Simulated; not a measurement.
# O4Rh2, LDA with spin-orbit coupling: a self-consistent calculation at fixed positions

Program: an electronic-structure code (development build), plane waves with its own PAW datasets. The cell is strained, with displaced atoms. It was generated, and needn't be a real material.

## Input

Lengths are in Å, energies in eV and positions fractional. Keys for the starting density, mixing and convergence are left out.

```yaml
crystal:
  lattice:
    - [4.508274, -0.026841, 0.026535]
    - [-0.026841, 4.514997, -0.013775]
    - [0.018266, -0.009482, 3.094601]
  atoms:
    - { symbol: O, position: [0.324017, 0.336922, 0.001516] }
    - { symbol: O, position: [0.200727, 0.826443, 0.461941] }
    - { symbol: O, position: [0.687156, 0.699226, 0.982454] }
    - { symbol: O, position: [0.796101, 0.186165, 0.485996] }
    - { symbol: Rh, position: [0.995695, 0.013266, 0.014467], spin: 1, spin_axis: [0.0059, -0.00306, 0.99998] }
    - { symbol: Rh, position: [0.489352, 0.516777, 0.486048], spin: 1, spin_axis: [0.0059, -0.00306, 0.99998] }
kpoints:
  mp_grid: { grid: [4, 4, 6], shift: [0.0, 0.0, 0.5] }
magnetization:
  noncollinear: true
  spin_orbit: true
scf:
  occupations: { method: fermi_dirac }
hamiltonian:
  pseudopotentials: { kind: paw_fr }
  xc: lda
basis:
  ecutwfc: 420
```

## Result

- Free energy: -14776.5885 eV per cell, -2462.7648 eV per atom (its zero depends on the PAW datasets)
- Energy extrapolated to zero smearing: -14776.5300 eV per cell
- Valence electrons: 58
- k-points at the start of the run: 96
- Spin: spinor wavefunctions, with every site's spin moment under 0.01 μB

Electrons near each atom are the smooth valence density's integral over a sphere (radii in Å: O 0.95, Rh 1.40). The spheres may overlap, only waves up to 11 Å⁻¹ are summed, and the values aren't ionic charges.

| Atom | Electrons |
|---|---|
| O 1 | 5.72 |
| O 2 | 5.69 |
| O 3 | 5.68 |
| O 4 | 5.67 |
| Rh 5 | 16.92 |
| Rh 6 | 17.18 |

Long-wave Fourier components of the smooth valence density, as its integral over the cell times exp(-iG·r), in electrons:

| h k l | d, Å | Re | Im |
|---|---|---|---|
| 0 1 0 | 4.515 | 0.15 | 0.61 |
| 1 0 0 | 4.508 | -1.23 | -0.34 |
| 1 -1 0 | 3.209 | 24.1 | 3.48 |
| 1 1 0 | 3.171 | 24.9 | -0.43 |
| 0 0 1 | 3.094 | 0.11 | -2.91 |
| 1 0 1 | 2.565 | 11.6 | 0.28 |
| 0 1 -1 | 2.560 | 11.4 | -0.45 |
| 0 1 1 | 2.545 | 11.5 | -1.83 |
| 1 0 -1 | 2.537 | 13.4 | 1.36 |
| 0 2 0 | 2.257 | 6.81 | -1.61 |
| 2 0 0 | 2.254 | 5.55 | 1.68 |
| 1 -1 1 | 2.242 | 11.6 | -0.01 |
| 1 1 1 | 2.219 | -10.8 | -2.02 |
| 1 -1 -1 | 2.214 | 11.8 | 0.46 |

This state isn't known to be the ground state.
